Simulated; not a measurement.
# Be4C2, revPBE: a self-consistent calculation at fixed positions

Program: an electronic-structure code (development build), plane waves with its own PAW datasets. The cell is a crystal's, with a point defect. It was generated, and needn't be a real material.

## Input

Lengths are in Å, energies in eV and positions fractional. Keys for the starting density, mixing and convergence are left out.

```yaml
crystal:
  lattice:
    - [-4.311348, 2.28901, 2.257541]
    - [2.160296, 0.008977, 2.257807]
    - [2.076867, 2.03899, 0.092406]
  atoms:
    - { symbol: Be, position: [0.027662, 0.315354, 0.391868] }
    - { symbol: Be, position: [0.618771, 0.904546, 0.91704] }
    - { symbol: Be, position: [0.411292, 0.137686, 0.099916] }
    - { symbol: C, position: [0.894428, 0.609799, 0.631763] }
    - { symbol: C, position: [0.980556, 0.013782, 0.954869] }
    - { symbol: Be, position: [0.485221, 0.413313, 0.537981] }
kpoints:
  mp_grid: { grid: [4, 7, 7], shift: [0.5, 0.0, 0.0] }
magnetization:
  spin_polarized: false
scf:
  occupations: { method: gaussian, width: 0.0403 }
  lower_state_search: "off"
hamiltonian:
  pseudopotentials: { kind: paw }
  xc: revpbe
basis:
  ecutwfc: 420
```

## Result

- Free energy: -865.5653 eV per cell, -144.2609 eV per atom (its zero depends on the PAW datasets)
- Energy extrapolated to zero smearing: -865.5648 eV per cell
- Valence electrons: 16
- k-points at the start of the run: 98
- Spin: not polarised

Electrons near each atom are the smooth valence density's integral over a sphere (radii in Å: Be 1.31, C 1.06). The spheres may overlap, only waves up to 11 Å⁻¹ are summed, and the values aren't ionic charges.

| Atom | Electrons |
|---|---|
| Be 1 | 4.00 |
| Be 2 | 3.16 |
| Be 3 | 2.97 |
| C 4 | 3.95 |
| C 5 | 4.21 |
| Be 6 | 3.33 |

Long-wave Fourier components of the smooth valence density, as its integral over the cell times exp(-iG·r), in electrons:

| h k l | d, Å | Re | Im |
|---|---|---|---|
| 1 0 0 | 5.142 | 3.45 | 2.20 |
| 0 1 0 | 2.647 | 0.58 | 0.15 |
| 2 0 0 | 2.571 | 3.56 | 2.16 |
| 1 -1 -1 | 2.569 | 0.46 | 1.13 |
| 0 1 1 | 2.506 | 2.51 | -0.95 |
| 1 -1 0 | 2.499 | 1.50 | -1.25 |
| 0 0 1 | 2.459 | 0.52 | 1.88 |
| 1 0 -1 | 2.369 | 1.36 | -1.70 |
| 1 1 0 | 2.231 | -0.28 | 0.10 |
| 2 -1 -1 | 2.134 | 0.08 | 0.17 |
| 1 0 1 | 2.094 | -0.30 | 0.76 |
| 1 1 1 | 2.031 | 1.75 | -0.36 |
| 2 -1 0 | 1.988 | 1.61 | -0.39 |
| 2 0 -1 | 1.937 | 1.77 | -1.08 |

This state isn't known to be the ground state.
